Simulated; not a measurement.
# Mg2BLi4, a composed functional: a self-consistent calculation at fixed positions

Program: an electronic-structure code (development build), plane waves with its own PAW datasets. The cell is a known structure type with other elements put in, at an estimated volume. It was generated, and needn't be a real material.

## Input

Lengths are in Å, energies in eV and positions fractional. Keys for the starting density, mixing and convergence are left out.

```yaml
crystal:
  lattice:
    - [4.400578, 0.0, 0.0]
    - [-2.200289, 3.811019, 0.0]
    - [-2.200289, 1.27034, 6.024805]
  atoms:
    - { symbol: Mg, position: [0.40695, 0.59305, 0.22085] }
    - { symbol: Mg, position: [0.26645, 0.73355, 0.79935] }
    - { symbol: B, position: [0.1244, 0.8756, 0.3732] }
    - { symbol: Li, position: [0.836, 0.164, 0.508] }
    - { symbol: Li, position: [0.7006, 0.2994, 0.1018] }
    - { symbol: Li, position: [0.9967, 0.0033, 0.9901] }
    - { symbol: Li, position: [0.541, 0.459, 0.623] }
kpoints:
  mp_grid: { grid: [5, 5, 3], shift: [0.5, 0.5, 0.5] }
magnetization:
  spin_polarized: false
scf:
  occupations: { method: fermi_dirac }
  lower_state_search: "off"
hamiltonian:
  pseudopotentials: { kind: paw }
  xc: { exchange: r2scan, correlation: pbesol }
basis:
  ecutwfc: 500
```

## Result

- Free energy: -4834.2655 eV per cell, -690.6094 eV per atom (its zero depends on the PAW datasets)
- Energy extrapolated to zero smearing: -4834.2296 eV per cell
- Valence electrons: 35
- k-points at the start of the run: 24
- Spin: not polarised

Electrons near each atom are the smooth valence density's integral over a sphere (radii in Å: Mg 1.40, B 1.15, Li 1.40). The spheres may overlap, only waves up to 11 Å⁻¹ are summed, and the values aren't ionic charges.

| Atom | Electrons |
|---|---|
| Mg 1 | 9.06 |
| Mg 2 | 9.04 |
| B 3 | 2.34 |
| Li 4 | 2.73 |
| Li 5 | 2.79 |
| Li 6 | 2.92 |
| Li 7 | 2.74 |

Long-wave Fourier components of the smooth valence density, as its integral over the cell times exp(-iG·r), in electrons:

| h k l | d, Å | Re | Im |
|---|---|---|---|
| 0 0 1 | 6.025 | 2.81 | -1.59 |
| 0 1 0 | 3.729 | -5.37 | 9.02 |
| 1 0 0 | 3.729 | -5.37 | -9.02 |
| 1 -1 -1 | 3.729 | -5.38 | 9.01 |
| 0 1 1 | 3.511 | -3.25 | 6.43 |
| 1 0 -1 | 3.511 | -3.25 | -6.43 |
| 1 -1 0 | 3.511 | -3.25 | 6.45 |
| 0 0 2 | 3.012 | -8.06 | -0.57 |
| 0 1 -1 | 2.913 | 2.52 | -0.97 |
| 1 0 1 | 2.913 | 2.52 | 0.97 |
| 1 -1 -2 | 2.913 | 2.53 | -0.96 |
| 0 1 2 | 2.623 | 2.79 | -6.26 |
| 1 0 -2 | 2.623 | 2.79 | 6.26 |
| 1 -1 1 | 2.623 | 2.79 | -6.26 |

This state isn't known to be the ground state.
